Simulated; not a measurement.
# Pd5Cd, PBE: a self-consistent calculation at fixed positions

Program: an electronic-structure code (development build), plane waves with its own PAW datasets. The cell is a known structure type with other elements put in, then strained and with its atoms displaced. It was generated, and needn't be a real material.

## Input

Lengths are in Å, energies in eV and positions fractional. Keys for the starting density, mixing and convergence are left out.

```yaml
crystal:
  lattice:
    - [2.528774, 4.294136, 0.028537]
    - [-2.633371, 4.354526, -0.037318]
    - [0.051196, -0.003942, 4.006314]
  atoms:
    - { symbol: Pd, position: [0.376261, 0.330494, 0.012354] }
    - { symbol: Pd, position: [0.706257, 0.614592, 0.03685] }
    - { symbol: Cd, position: [0.012365, 0.977944, 0.988995] }
    - { symbol: Pd, position: [0.465829, 0.541567, 0.501249] }
    - { symbol: Pd, position: [0.505777, 0.001304, 0.494154] }
    - { symbol: Pd, position: [0.977823, 0.511376, 0.493616] }
kpoints:
  mp_grid: { grid: [4, 4, 5], shift: [0.5, 0.0, 0.5] }
magnetization:
  spin_polarized: false
scf:
  occupations: { method: fermi_dirac }
  lower_state_search: "off"
hamiltonian:
  pseudopotentials: { kind: paw }
  xc: pbe
basis:
  ecutwfc: 420
```

## Result

- Free energy: -43115.2330 eV per cell, -7185.8722 eV per atom (its zero depends on the PAW datasets)
- Energy extrapolated to zero smearing: -43115.1558 eV per cell
- Valence electrons: 110
- k-points at the start of the run: 40
- Spin: not polarised

Electrons near each atom are the smooth valence density's integral over a sphere (radii in Å: Pd 1.40, Cd 1.40). The spheres may overlap, only waves up to 11 Å⁻¹ are summed, and the values aren't ionic charges.

| Atom | Electrons |
|---|---|
| Pd 1 | 17.78 |
| Pd 2 | 18.00 |
| Cd 3 | 18.69 |
| Pd 4 | 18.01 |
| Pd 5 | 17.71 |
| Pd 6 | 17.95 |

Long-wave Fourier components of the smooth valence density, as its integral over the cell times exp(-iG·r), in electrons:

| h k l | d, Å | Re | Im |
|---|---|---|---|
| 0 1 0 | 4.478 | -15.9 | 3.81 |
| 1 0 0 | 4.385 | -12.3 | 1.97 |
| 1 1 0 | 4.323 | -8.27 | 0.87 |
| 0 0 1 | 4.005 | 1.37 | -4.16 |
| 0 1 -1 | 3.020 | 9.50 | -7.93 |
| 1 0 1 | 2.989 | 15.5 | 4.32 |
| 0 1 1 | 2.952 | 11.0 | -1.23 |
| 1 1 -1 | 2.941 | 18.3 | -0.70 |
| 1 1 1 | 2.936 | 15.1 | 5.81 |
| 1 0 -1 | 2.927 | 11.2 | -0.03 |
| 1 -1 0 | 2.580 | 18.8 | -8.20 |
| 1 2 0 | 2.542 | 20.9 | 7.47 |
| 2 1 0 | 2.491 | 20.2 | -11.2 |
| 0 2 0 | 2.239 | 31.3 | -4.02 |

This state isn't known to be the ground state.
